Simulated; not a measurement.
# Se4VMn2, PBE: a self-consistent calculation at fixed positions

Program: an electronic-structure code (development build), plane waves with its own PAW datasets. The cell is a known structure type with other elements put in, at an estimated volume. It was generated, and needn't be a real material.

## Input

Lengths are in Å, energies in eV and positions fractional. Keys for the starting density, mixing and convergence are left out.

```yaml
crystal:
  lattice:
    - [0.0, 3.326547, 0.0]
    - [6.11546, 0.0, 0.0]
    - [-2.753211, 1.663274, -5.99054]
  atoms:
    - { symbol: Se, position: [0.3675, 0.9726, 0.265] }
    - { symbol: Se, position: [0.6325, 0.0274, 0.735] }
    - { symbol: V, position: [0.0, 0.0, 0.0] }
    - { symbol: Se, position: [0.8938, 0.4493, 0.2124] }
    - { symbol: Se, position: [0.1062, 0.5507, 0.7876] }
    - { symbol: Mn, position: [0.2561, 0.6904, 0.4878] }
    - { symbol: Mn, position: [0.7439, 0.3096, 0.5122] }
kpoints:
  mp_grid: { grid: [6, 3, 3], shift: [0.0, 0.5, 0.5] }
magnetization:
  spin_polarized: false
scf:
  occupations: { method: fermi_dirac }
  lower_state_search: "off"
hamiltonian:
  pseudopotentials: { kind: paw }
  xc: pbe
basis:
  ecutwfc: 420
```

## Result

- Free energy: -32588.5284 eV per cell, -4655.5041 eV per atom (its zero depends on the PAW datasets)
- Energy extrapolated to zero smearing: -32588.3521 eV per cell
- Valence electrons: 107
- k-points at the start of the run: 28
- Spin: not polarised

Electrons near each atom are the smooth valence density's integral over a sphere (radii in Å: Se 1.40, V 1.40, Mn 1.40). The spheres may overlap, only waves up to 11 Å⁻¹ are summed, and the values aren't ionic charges.

| Atom | Electrons |
|---|---|
| Se 1 | 15.15 |
| Se 2 | 15.15 |
| V 3 | 12.42 |
| Se 4 | 15.15 |
| Se 5 | 15.15 |
| Mn 6 | 14.58 |
| Mn 7 | 14.58 |

Long-wave Fourier components of the smooth valence density, as its integral over the cell times exp(-iG·r), in electrons:

| h k l | d, Å | Re | Im |
|---|---|---|---|
| 0 0 1 | 5.990 | -11.5 | 0.00 |
| 0 1 0 | 5.557 | 2.43 | 0.00 |
| 0 1 -1 | 5.333 | 13.8 | 0.00 |
| 0 1 1 | 3.423 | 8.40 | 0.00 |
| 0 1 -2 | 3.267 | 5.19 | 0.00 |
| 1 0 0 | 3.205 | 10.4 | 0.00 |
| 1 0 1 | 3.205 | 10.4 | 0.00 |
| 0 2 -1 | 3.054 | 6.90 | 0.00 |
| 0 0 2 | 2.995 | -11.8 | 0.00 |
| 1 1 0 | 2.921 | 4.26 | 0.00 |
| 1 -1 1 | 2.921 | 4.26 | 0.00 |
| 0 2 0 | 2.778 | 29.4 | 0.00 |
| 0 2 -2 | 2.667 | -45.2 | 0.00 |
| 1 1 1 | 2.651 | -44.4 | 0.00 |

This state isn't known to be the ground state.
